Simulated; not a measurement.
# Ga8, r2SCAN: a self-consistent calculation at fixed positions

Program: an electronic-structure code (development build), plane waves with its own PAW datasets. The cell is a known structure type with other elements put in, at an estimated volume. It was generated, and needn't be a real material.

## Input

Lengths are in Å, energies in eV and positions fractional. Keys for the starting density, mixing and convergence are left out.

```yaml
crystal:
  lattice:
    - [4.278308, 0.0, 0.0]
    - [0.0, 4.426867, 0.0]
    - [0.0, 0.0, 6.035648]
  atoms:
    - { symbol: Ga, position: [0.25, 0.208, 0.036] }
    - { symbol: Ga, position: [0.25, 0.292, 0.536] }
    - { symbol: Ga, position: [0.75, 0.792, 0.964] }
    - { symbol: Ga, position: [0.75, 0.708, 0.464] }
    - { symbol: Ga, position: [0.25, 0.842, 0.319] }
    - { symbol: Ga, position: [0.25, 0.658, 0.819] }
    - { symbol: Ga, position: [0.75, 0.158, 0.681] }
    - { symbol: Ga, position: [0.75, 0.342, 0.181] }
kpoints:
  mp_grid: { grid: [4, 4, 3], shift: [0.0, 0.0, 0.5] }
magnetization:
  spin_polarized: false
scf:
  occupations: { method: cold, width: 0.1616 }
  lower_state_search: "off"
hamiltonian:
  pseudopotentials: { kind: paw }
  xc: r2scan
basis:
  ecutwfc: 500
```

## Result

- Free energy: -30317.1302 eV per cell, -3789.6413 eV per atom (its zero depends on the PAW datasets)
- Energy extrapolated to zero smearing: -30317.1296 eV per cell
- Valence electrons: 104
- k-points at the start of the run: 18
- Spin: not polarised

Electrons near each atom are the smooth valence density's integral over a sphere (radii in Å: Ga 1.40). The spheres may overlap, only waves up to 11 Å⁻¹ are summed, and the values aren't ionic charges.

| Atom | Electrons |
|---|---|
| Ga 1 | 12.43 |
| Ga 2 | 12.43 |
| Ga 3 | 12.43 |
| Ga 4 | 12.43 |
| Ga 5 | 12.43 |
| Ga 6 | 12.43 |
| Ga 7 | 12.43 |
| Ga 8 | 12.43 |

Long-wave Fourier components of the smooth valence density, as its integral over the cell times exp(-iG·r), in electrons:

| h k l | d, Å | Re | Im |
|---|---|---|---|
| 0 1 1 | 3.570 | 0.92 | 0.00 |
| 0 1 -1 | 3.570 | 0.92 | 0.00 |
| 1 1 0 | 3.076 | -4.74 | 0.00 |
| 1 -1 0 | 3.076 | 4.74 | 0.00 |
| 0 0 2 | 3.018 | 9.25 | 0.00 |
| 1 1 1 | 2.741 | -19.2 | 0.00 |
| 1 1 -1 | 2.741 | 19.2 | 0.00 |
| 1 -1 1 | 2.741 | -19.2 | 0.00 |
| 1 -1 -1 | 2.741 | 19.2 | 0.00 |
| 0 1 2 | 2.494 | -34.6 | 0.00 |
| 0 1 -2 | 2.494 | 34.6 | 0.00 |
| 1 0 2 | 2.466 | 10.5 | 0.00 |
| 1 0 -2 | 2.466 | -10.5 | 0.00 |
| 0 2 0 | 2.213 | -37.8 | 0.00 |

This state isn't known to be the ground state.
